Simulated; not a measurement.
# Sr2Au2S2, HSE06: a self-consistent calculation at fixed positions

Program: an electronic-structure code (development build), plane waves with its own PAW datasets. The cell is a known structure type with other elements put in, at an estimated volume. It was generated, and needn't be a real material.

## Input

Lengths are in Å, energies in eV and positions fractional. Keys for the starting density, mixing and convergence are left out.

```yaml
crystal:
  lattice:
    - [3.13597, 3.835056, 0.0]
    - [3.13597, -3.835056, 0.0]
    - [0.0, 0.0, -6.231317]
  atoms:
    - { symbol: Sr, position: [0.3753, 0.6247, 0.75] }
    - { symbol: Sr, position: [0.6247, 0.3753, 0.25] }
    - { symbol: Au, position: [0.0, 0.0, 0.0] }
    - { symbol: Au, position: [0.0, 0.0, 0.5] }
    - { symbol: S, position: [0.8, 0.2, 0.75] }
    - { symbol: S, position: [0.2, 0.8, 0.25] }
kpoints:
  mp_grid: { grid: [2, 2, 2], shift: [0, 0, 0] }
magnetization:
  spin_polarized: false
scf:
  occupations: { method: fermi_dirac }
hamiltonian:
  pseudopotentials: { kind: paw }
  xc: hse06
basis:
  ecutwfc: 420
```

## Result

The hybrid ran on the mesh above. Its free energy and density were then corrected to a 4×4×3 mesh, by adding the change that a PBE run showed between the two meshes.

- Free energy: -35207.0245 eV per cell, -5867.8374 eV per atom (its zero depends on the PAW datasets)
- Valence electrons: 70
- k-points at the start of the run: 6
- Spin: not polarised

Electrons near each atom are the smooth valence density's integral over a sphere (radii in Å: Sr 1.40, Au 1.40, S 1.32). The spheres may overlap, only waves up to 11 Å⁻¹ are summed, and the values aren't ionic charges.

| Atom | Electrons |
|---|---|
| Sr 1 | 8.00 |
| Sr 2 | 8.00 |
| Au 3 | 18.25 |
| Au 4 | 18.25 |
| S 5 | 5.76 |
| S 6 | 5.76 |

Long-wave Fourier components of the smooth valence density, as its integral over the cell times exp(-iG·r), in electrons:

| h k l | d, Å | Re | Im |
|---|---|---|---|
| 0 1 0 | 4.855 | 24.1 | 0.00 |
| 1 0 0 | 4.855 | 24.1 | 0.00 |
| 1 -1 0 | 3.835 | 22.0 | 0.00 |
| 0 1 1 | 3.830 | -1.39 | 0.00 |
| 0 1 -1 | 3.830 | 1.39 | 0.00 |
| 1 0 1 | 3.830 | 1.39 | 0.00 |
| 1 0 -1 | 3.830 | -1.39 | 0.00 |
| 1 -1 1 | 3.266 | -13.4 | 0.00 |
| 1 -1 -1 | 3.266 | 13.4 | 0.00 |
| 1 1 0 | 3.136 | 39.2 | 0.00 |
| 0 0 2 | 3.116 | 8.80 | 0.00 |
| 0 1 2 | 2.622 | 24.8 | 0.00 |
| 0 1 -2 | 2.622 | 24.8 | 0.00 |
| 1 0 2 | 2.622 | 24.8 | 0.00 |

This state isn't known to be the ground state.
